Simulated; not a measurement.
# KF3V, a composed functional: a self-consistent calculation at fixed positions

Program: an electronic-structure code (development build), plane waves with its own PAW datasets. The cell is a known structure type with other elements put in, at an estimated volume. It was generated, and needn't be a real material.

## Input

Lengths are in Å, energies in eV and positions fractional. Keys for the starting density, mixing and convergence are left out.

```yaml
crystal:
  lattice:
    - [4.114217, 0.0, 0.0]
    - [0.0, 4.114217, 0.0]
    - [0.0, 0.0, 4.114217]
  atoms:
    - { symbol: K, position: [0.0, 0.0, 0.0] }
    - { symbol: F, position: [0.0, 0.5, 0.5] }
    - { symbol: F, position: [0.5, 0.0, 0.5] }
    - { symbol: F, position: [0.5, 0.5, 0.0] }
    - { symbol: V, position: [0.5, 0.5, 0.5], spin: 2.0 }
kpoints:
  mp_grid: { grid: [5, 5, 5], shift: [0, 0, 0] }
magnetization:
  spin_polarized: true
scf:
  occupations: { method: fermi_dirac }
hamiltonian:
  pseudopotentials: { kind: paw }
  xc:
    exchange: pbe
    correlation: pbe
    exx: [{ coeff: 0.369, omega: 1.093 }, { coeff: 0.123 }]
basis:
  ecutwfc: 420
```

## Result

- Free energy: -6880.2853 eV per cell, -1376.0571 eV per atom (its zero depends on the PAW datasets)
- Energy extrapolated to zero smearing: -6880.2853 eV per cell
- Valence electrons: 43
- k-points at the start of the run: 10
- Spin: collinear
- Total spin moment of the cell: about 3.0 μB

Electrons near each atom are the smooth valence density's integral over a sphere (radii in Å: K 1.40, F 0.96, V 1.40). The spheres may overlap, only waves up to 11 Å⁻¹ are summed, and the values aren't ionic charges. The spin moments are the program's own, from other spheres that don't overlap.

| Atom | Electrons | Spin moment, μB |
|---|---|---|
| K 1 | 7.82 | 0.00 |
| F 2 | 6.79 | 0.03 |
| F 3 | 6.79 | 0.03 |
| F 4 | 6.79 | 0.03 |
| V 5 | 12.38 | 2.26 |

Long-wave Fourier components of the smooth valence density, as its integral over the cell times exp(-iG·r), in electrons:

| h k l | d, Å | Re | Im |
|---|---|---|---|
| 0 0 1 | 4.114 | -9.87 | 0.00 |
| 0 1 0 | 4.114 | -9.87 | 0.00 |
| 1 0 0 | 4.114 | -9.87 | 0.00 |
| 0 1 1 | 2.909 | 7.67 | 0.00 |
| 0 1 -1 | 2.909 | 7.67 | 0.00 |
| 1 0 1 | 2.909 | 7.67 | 0.00 |
| 1 0 -1 | 2.909 | 7.67 | 0.00 |
| 1 1 0 | 2.909 | 7.67 | 0.00 |
| 1 -1 0 | 2.909 | 7.67 | 0.00 |
| 1 1 1 | 2.375 | 11.1 | 0.00 |
| 1 1 -1 | 2.375 | 11.1 | 0.00 |
| 1 -1 1 | 2.375 | 11.1 | 0.00 |
| 1 -1 -1 | 2.375 | 11.1 | 0.00 |
| 0 0 2 | 2.057 | 21.6 | 0.00 |

This state isn't known to be the ground state.
